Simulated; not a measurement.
# K3I3, Hartree-Fock: a self-consistent calculation at fixed positions

Program: an electronic-structure code (development build), plane waves with its own PAW datasets. The cell is a known structure type with other elements put in, at an estimated volume. It was generated, and needn't be a real material.

## Input

Lengths are in Å, energies in eV and positions fractional. Keys for the starting density, mixing and convergence are left out.

```yaml
crystal:
  lattice:
    - [2.414826, 4.182621, 0.0]
    - [-4.829672, 0.0, 0.0]
    - [0.0, 0.0, 13.271646]
  atoms:
    - { symbol: K, position: [0.00143, 0.99976, 0.43596] }
    - { symbol: K, position: [0.00024, 0.00167, 0.76929] }
    - { symbol: K, position: [0.99833, 0.99858, 0.10263] }
    - { symbol: I, position: [0.66982, 0.33569, 0.60215] }
    - { symbol: I, position: [0.66431, 0.33413, 0.93549] }
    - { symbol: I, position: [0.66587, 0.33018, 0.26882] }
kpoints:
  mp_grid: { grid: [3, 3, 1], shift: [0, 0, 0] }
magnetization:
  spin_polarized: false
scf:
  occupations: { method: fermi_dirac }
hamiltonian:
  pseudopotentials: { kind: paw }
  xc: hf
basis:
  ecutwfc: 420
```

## Result

The hybrid ran on the mesh above. Its free energy and density were then corrected to a 4×4×2 mesh, by adding the change that a PBE run showed between the two meshes.

- Free energy: -26927.5946 eV per cell, -4487.9324 eV per atom (its zero depends on the PAW datasets)
- Valence electrons: 78
- k-points at the start of the run: 3
- Spin: not polarised

Electrons near each atom are the smooth valence density's integral over a sphere (radii in Å: K 1.40, I 1.40). The spheres may overlap, only waves up to 11 Å⁻¹ are summed, and the values aren't ionic charges.

| Atom | Electrons |
|---|---|
| K 1 | 7.79 |
| K 2 | 7.79 |
| K 3 | 7.79 |
| I 4 | 15.13 |
| I 5 | 15.13 |
| I 6 | 15.13 |

Long-wave Fourier components of the smooth valence density, as its integral over the cell times exp(-iG·r), in electrons:

| h k l | d, Å | Re | Im |
|---|---|---|---|
| 0 0 3 | 4.424 | 6.87 | 19.0 |
| 0 1 0 | 4.183 | -0.20 | -33.4 |
| 1 0 0 | 4.183 | -0.20 | 33.4 |
| 1 -1 0 | 4.183 | -0.20 | -33.4 |
| 0 1 1 | 3.989 | -0.04 | -0.34 |
| 0 1 -1 | 3.989 | 0.14 | 0.33 |
| 1 0 1 | 3.989 | -0.35 | 0.04 |
| 1 0 -1 | 3.989 | -0.27 | -0.20 |
| 1 -1 1 | 3.989 | 0.31 | 0.14 |
| 1 -1 -1 | 3.989 | 0.21 | -0.29 |
| 1 -1 2 | 3.538 | 0.40 | -0.09 |
| 1 -1 -2 | 3.538 | 0.14 | -0.40 |
| 0 1 2 | 3.538 | -0.12 | 0.39 |
| 0 1 -2 | 3.538 | -0.42 | 0.08 |

This state isn't known to be the ground state.
